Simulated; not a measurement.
# Au4S4, a composed functional: a self-consistent calculation at fixed positions

Program: an electronic-structure code (development build), plane waves with its own PAW datasets. The cell is a known structure type with other elements put in, then strained and with its atoms displaced. It was generated, and needn't be a real material.

## Input

Lengths are in Å, energies in eV and positions fractional. Keys for the starting density, mixing and convergence are left out.

```yaml
crystal:
  lattice:
    - [3.752431, 0.018193, 0.000362]
    - [0.018193, 3.739567, 0.000773]
    - [0.001142, 0.002441, 11.81058]
  atoms:
    - { symbol: Au, position: [0.969205, 0.924203, 0.992563] }
    - { symbol: Au, position: [0.478046, 0.983457, 0.506842] }
    - { symbol: Au, position: [0.457537, 0.599018, 0.00472] }
    - { symbol: Au, position: [0.977478, 0.464348, 0.508196] }
    - { symbol: S, position: [0.218461, 0.295688, 0.148862] }
    - { symbol: S, position: [0.277116, 0.22117, 0.639938] }
    - { symbol: S, position: [0.7772, 0.743997, 0.323123] }
    - { symbol: S, position: [0.847216, 0.726101, 0.842951] }
kpoints:
  mp_grid: { grid: [5, 5, 2], shift: [0.5, 0.5, 0.5] }
magnetization:
  spin_polarized: false
scf:
  occupations: { method: fermi_dirac, width: 0.0311 }
  lower_state_search: "off"
hamiltonian:
  pseudopotentials: { kind: paw }
  xc: { exchange: { rpbe: 0.22, pbe: 0.78 }, correlation: vwn5 }
basis:
  ecutwfc: 420
```

## Result

- Free energy: -56652.5168 eV per cell, -7081.5646 eV per atom (its zero depends on the PAW datasets)
- Energy extrapolated to zero smearing: -56652.5050 eV per cell
- Valence electrons: 100
- k-points at the start of the run: 25
- Spin: not polarised

Electrons near each atom are the smooth valence density's integral over a sphere (radii in Å: Au 1.40, S 1.32). The spheres may overlap, only waves up to 11 Å⁻¹ are summed, and the values aren't ionic charges.

| Atom | Electrons |
|---|---|
| Au 1 | 18.91 |
| Au 2 | 18.46 |
| Au 3 | 18.62 |
| Au 4 | 18.25 |
| S 5 | 5.33 |
| S 6 | 6.21 |
| S 7 | 5.10 |
| S 8 | 5.86 |

Long-wave Fourier components of the smooth valence density, as its integral over the cell times exp(-iG·r), in electrons:

| h k l | d, Å | Re | Im |
|---|---|---|---|
| 0 0 1 | 11.811 | 0.37 | 1.47 |
| 0 0 2 | 5.905 | 58.5 | -3.57 |
| 0 0 3 | 3.937 | -0.17 | 6.67 |
| 1 0 0 | 3.752 | 2.93 | -1.49 |
| 0 1 0 | 3.739 | 0.25 | 12.8 |
| 1 0 1 | 3.576 | 2.06 | 0.48 |
| 1 0 -1 | 3.576 | 1.44 | -2.03 |
| 0 1 1 | 3.565 | -0.21 | 17.7 |
| 0 1 -1 | 3.565 | -0.66 | 14.3 |
| 1 0 2 | 3.167 | -11.0 | 1.34 |
| 1 0 -2 | 3.167 | 9.30 | -5.63 |
| 0 1 2 | 3.160 | -8.93 | 11.3 |
| 0 1 -2 | 3.159 | 11.9 | 8.22 |
| 0 0 4 | 2.953 | 38.4 | -5.65 |

This state isn't known to be the ground state.
